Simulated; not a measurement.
# Ga2, PBE: a self-consistent calculation at fixed positions

Program: an electronic-structure code (development build), plane waves with its own PAW datasets. The system is an isolated atom, molecule or cluster in a periodic box.

## Input

Lengths are in Å, energies in eV and positions fractional. Keys for the starting density, mixing and convergence are left out.

```yaml
crystal:
  lattice:
    - [7.922535, 0.0, 0.0]
    - [0.0, 10.239062, 0.0]
    - [0.0, 0.0, 10.47392]
  atoms:
    - { symbol: Ga, position: [0.395109, 0.164027, 0.172744] }
    - { symbol: Ga, position: [0.561503, 0.338544, 0.376157] }
kpoints:
  mp_grid: { grid: [1, 1, 1], shift: [0.0, 0.0, 0.0] }
magnetization:
  spin_polarized: false
scf:
  occupations: { method: fermi_dirac }
  lower_state_search: "off"
hamiltonian:
  pseudopotentials: { kind: paw }
  xc: pbe
basis:
  ecutwfc: 420
```

## Result

- Free energy: -7562.0726 eV per cell, -3781.0363 eV per atom (its zero depends on the PAW datasets)
- Energy extrapolated to zero smearing: -7561.9197 eV per cell
- Valence electrons: 26
- k-points at the start of the run: 1
- Spin: not polarised

Electrons near each atom are the smooth valence density's integral over a sphere (radii in Å: Ga 1.40). The spheres may overlap, only waves up to 11 Å⁻¹ are summed, and the values aren't ionic charges.

| Atom | Electrons |
|---|---|
| Ga 1 | 11.53 |
| Ga 2 | 11.53 |

Long-wave Fourier components of the smooth valence density, as its integral over the cell times exp(-iG·r), in electrons:

| h k l | d, Å | Re | Im |
|---|---|---|---|
| 0 0 1 | 10.474 | -3.05 | -19.7 |
| 0 1 0 | 10.239 | -0.17 | -21.2 |
| 1 0 0 | 7.923 | -20.8 | -2.86 |
| 0 1 1 | 7.322 | -8.75 | 1.43 |
| 0 1 -1 | 7.322 | 23.7 | 3.47 |
| 1 0 1 | 6.319 | 0.16 | 9.21 |
| 1 0 -1 | 6.319 | 6.68 | -22.4 |
| 1 1 0 | 6.266 | -1.42 | 11.0 |
| 1 -1 0 | 6.266 | 3.38 | -23.2 |
| 1 1 1 | 5.377 | -3.11 | 0.08 |
| 1 1 -1 | 5.377 | -19.8 | -5.73 |
| 1 -1 1 | 5.377 | -18.5 | 0.17 |
| 1 -1 -1 | 5.377 | 17.1 | 5.24 |
| 0 0 2 | 5.237 | -6.10 | 1.94 |

This state isn't known to be the ground state.
